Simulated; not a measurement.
# Ta2S5, revPBE: a self-consistent calculation at fixed positions

Program: an electronic-structure code (development build), plane waves with its own PAW datasets. The cell is a known structure type with other elements put in, then strained and with its atoms displaced. It was generated, and needn't be a real material.

## Input

Lengths are in Å, energies in eV and positions fractional. Keys for the starting density, mixing and convergence are left out.

```yaml
crystal:
  lattice:
    - [3.437404, 3.153646, -0.127556]
    - [3.211293, -2.90222, -0.119752]
    - [2.589461, 0.097205, -7.324229]
  atoms:
    - { symbol: Ta, position: [0.228576, 0.201696, 0.736859] }
    - { symbol: Ta, position: [0.763642, 0.779203, 0.268732] }
    - { symbol: S, position: [0.334773, 0.039934, 0.066527] }
    - { symbol: S, position: [0.964426, 0.646033, 0.93775] }
    - { symbol: S, position: [0.764926, 0.426495, 0.645057] }
    - { symbol: S, position: [0.619332, 0.239556, 0.323207] }
    - { symbol: S, position: [0.196215, 0.79695, 0.506496] }
kpoints:
  mp_grid: { grid: [4, 4, 3], shift: [0.0, 0.0, 0.5] }
magnetization:
  spin_polarized: false
scf:
  occupations: { method: fermi_dirac }
  lower_state_search: "off"
hamiltonian:
  pseudopotentials: { kind: paw }
  xc: revpbe
basis:
  ecutwfc: 420
```

## Result

- Free energy: -24405.5960 eV per cell, -3486.5137 eV per atom (its zero depends on the PAW datasets)
- Energy extrapolated to zero smearing: -24405.5317 eV per cell
- Valence electrons: 56
- k-points at the start of the run: 26
- Spin: not polarised

Electrons near each atom are the smooth valence density's integral over a sphere (radii in Å: Ta 1.40, S 1.32). The spheres may overlap, only waves up to 11 Å⁻¹ are summed, and the values aren't ionic charges.

| Atom | Electrons |
|---|---|
| Ta 1 | 10.81 |
| Ta 2 | 11.14 |
| S 3 | 5.18 |
| S 4 | 5.22 |
| S 5 | 5.34 |
| S 6 | 5.66 |
| S 7 | 5.26 |

Long-wave Fourier components of the smooth valence density, as its integral over the cell times exp(-iG·r), in electrons:

| h k l | d, Å | Re | Im |
|---|---|---|---|
| 0 0 1 | 7.223 | -3.29 | -0.44 |
| 1 0 0 | 4.479 | 2.61 | 0.50 |
| 1 0 1 | 4.360 | 16.7 | 3.19 |
| 0 1 0 | 4.175 | 3.48 | 0.47 |
| 0 1 1 | 4.082 | 14.3 | -3.60 |
| 0 0 2 | 3.611 | -10.0 | -0.42 |
| 1 0 -1 | 3.422 | -11.8 | -6.74 |
| 1 1 1 | 3.313 | 0.23 | 0.10 |
| 0 1 -1 | 3.277 | -9.35 | 4.00 |
| 1 0 2 | 3.267 | -2.52 | -5.08 |
| 0 1 2 | 3.147 | -4.86 | 5.13 |
| 1 1 0 | 3.087 | -10.8 | -1.54 |
| 1 -1 0 | 3.022 | 5.69 | -10.8 |
| 1 1 2 | 2.940 | 3.17 | 0.07 |

This state isn't known to be the ground state.
